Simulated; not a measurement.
# K4Ag2As2, a composed functional: a self-consistent calculation at fixed positions

Program: an electronic-structure code (development build), plane waves with its own PAW datasets. The cell is strained, with displaced atoms. It was generated, and needn't be a real material.

## Input

Lengths are in Å, energies in eV and positions fractional. Keys for the starting density, mixing and convergence are left out.

```yaml
crystal:
  lattice:
    - [4.846215, 3.984439, 0.068102]
    - [4.92971, -4.090073, -0.036991]
    - [-0.018691, -0.079882, -6.099637]
  atoms:
    - { symbol: K, position: [0.690236, 0.984774, 0.753687] }
    - { symbol: K, position: [0.297387, 0.030722, 0.26721] }
    - { symbol: K, position: [0.975225, 0.682195, 0.254308] }
    - { symbol: K, position: [0.016884, 0.31153, 0.754609] }
    - { symbol: Ag, position: [0.488895, 0.504051, 0.998645] }
    - { symbol: Ag, position: [0.487573, 0.506068, 0.498789] }
    - { symbol: As, position: [0.236985, 0.760223, 0.764094] }
    - { symbol: As, position: [0.772476, 0.24734, 0.265625] }
kpoints:
  mp_grid: { grid: [2, 2, 2], shift: [0, 0, 0] }
magnetization:
  spin_polarized: false
scf:
  occupations: { method: fermi_dirac }
hamiltonian:
  pseudopotentials: { kind: paw }
  xc: { exchange: pbe, correlation: pbe, exx: { coeff: 0.172 } }
basis:
  ecutwfc: 420
```

## Result

The hybrid ran on the mesh above. Its free energy and density were then corrected to a 3×3×3 mesh, by adding the change that a PBE run showed between the two meshes.

- Free energy: -31055.9238 eV per cell, -3881.9905 eV per atom (its zero depends on the PAW datasets)
- Valence electrons: 104
- k-points at the start of the run: 8
- Spin: not polarised

Electrons near each atom are the smooth valence density's integral over a sphere (radii in Å: K 1.40, Ag 1.40, As 1.40). The spheres may overlap, only waves up to 11 Å⁻¹ are summed, and the values aren't ionic charges.

| Atom | Electrons |
|---|---|
| K 1 | 7.84 |
| K 2 | 7.84 |
| K 3 | 7.85 |
| K 4 | 7.85 |
| Ag 5 | 18.09 |
| Ag 6 | 18.05 |
| As 7 | 14.05 |
| As 8 | 13.99 |

Long-wave Fourier components of the smooth valence density, as the integral over the cell of the density times exp(-iG·r), in electrons:

| h k l | d, Å | Re | Im |
|---|---|---|---|
| 0 1 0 | 6.290 | -24.3 | 0.21 |
| 1 0 0 | 6.160 | -21.1 | -2.42 |
| 0 0 1 | 6.098 | -0.76 | 0.05 |
| 1 1 0 | 4.887 | 44.5 | -0.25 |
| 0 1 1 | 4.414 | -15.1 | 2.87 |
| 1 0 -1 | 4.387 | -13.9 | -0.21 |
| 0 1 -1 | 4.343 | 14.0 | 0.98 |
| 1 0 1 | 4.282 | 13.9 | -2.57 |
| 1 -1 0 | 4.035 | 0.19 | 3.09 |
| 1 1 -1 | 3.826 | 2.07 | -0.03 |
| 1 1 1 | 3.801 | -1.82 | 1.29 |
| 1 -1 -1 | 3.407 | 18.4 | 1.46 |
| 1 -1 1 | 3.325 | -17.8 | -0.58 |
| 0 2 0 | 3.145 | 8.28 | -1.93 |

This state isn't known to be the ground state.
